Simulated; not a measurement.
# YbRhF6, PBE: a self-consistent calculation at fixed positions

Program: an electronic-structure code (development build), plane waves with its own PAW datasets. The cell is a known structure type with other elements put in, then strained and with its atoms displaced. It was generated, and needn't be a real material.

## Input

Lengths are in Å, energies in eV and positions fractional. Keys for the starting density, mixing and convergence are left out.

```yaml
crystal:
  lattice:
    - [2.600389, 4.511997, -0.031418]
    - [-2.602526, 4.513231, -0.031097]
    - [0.000423, -3.040903, 4.764374]
  atoms:
    - { symbol: Yb, position: [0.498463, 0.473216, 0.479231] }
    - { symbol: Rh, position: [0.008084, 0.968418, 0.974602] }
    - { symbol: F, position: [0.240897, 0.874296, 0.702406] }
    - { symbol: F, position: [0.628988, 0.186485, 0.772123] }
    - { symbol: F, position: [0.914357, 0.603036, 0.775343] }
    - { symbol: F, position: [0.766594, 0.108289, 0.236377] }
    - { symbol: F, position: [0.340045, 0.780616, 0.22509] }
    - { symbol: F, position: [0.121847, 0.367953, 0.234941] }
kpoints:
  mp_grid: { grid: [4, 4, 4], shift: [0.5, 0.5, 0.0] }
magnetization:
  spin_polarized: false
scf:
  occupations: { method: fermi_dirac }
  lower_state_search: "off"
hamiltonian:
  pseudopotentials: { kind: paw }
  xc: pbe
basis:
  ecutwfc: 420
```

## Result

- Free energy: -25050.5237 eV per cell, -3131.3155 eV per atom (its zero depends on the PAW datasets)
- Energy extrapolated to zero smearing: -25050.3629 eV per cell
- Valence electrons: 83
- k-points at the start of the run: 32
- Spin: not polarised

Electrons near each atom are the smooth valence density's integral over a sphere (radii in Å: Yb 1.40, Rh 1.40, F 0.96). The spheres may overlap, only waves up to 11 Å⁻¹ are summed, and the values aren't ionic charges.

| Atom | Electrons |
|---|---|
| Yb 1 | 22.43 |
| Rh 2 | 17.02 |
| F 3 | 6.72 |
| F 4 | 6.77 |
| F 5 | 6.76 |
| F 6 | 6.74 |
| F 7 | 6.81 |
| F 8 | 6.76 |

Long-wave Fourier components of the smooth valence density, as its integral over the cell times exp(-iG·r), in electrons:

| h k l | d, Å | Re | Im |
|---|---|---|---|
| 0 0 1 | 4.743 | -4.13 | -0.73 |
| 1 1 -1 | 4.318 | -5.14 | 2.58 |
| 0 1 0 | 4.290 | -2.51 | -0.62 |
| 1 0 0 | 4.288 | -3.01 | -2.78 |
| 0 1 -1 | 3.820 | 33.7 | -0.02 |
| 1 0 -1 | 3.819 | 35.2 | -2.12 |
| 1 1 0 | 3.787 | 33.6 | 6.97 |
| 1 1 -2 | 2.812 | 27.1 | -1.11 |
| 0 1 1 | 2.784 | 18.9 | 6.86 |
| 1 0 1 | 2.783 | 21.1 | 4.78 |
| 1 2 -1 | 2.605 | 14.5 | 3.92 |
| 2 1 -1 | 2.604 | 8.94 | 1.68 |
| 1 -1 0 | 2.602 | 6.50 | -3.77 |
| 0 1 -2 | 2.414 | -10.4 | 3.76 |

This state isn't known to be the ground state.
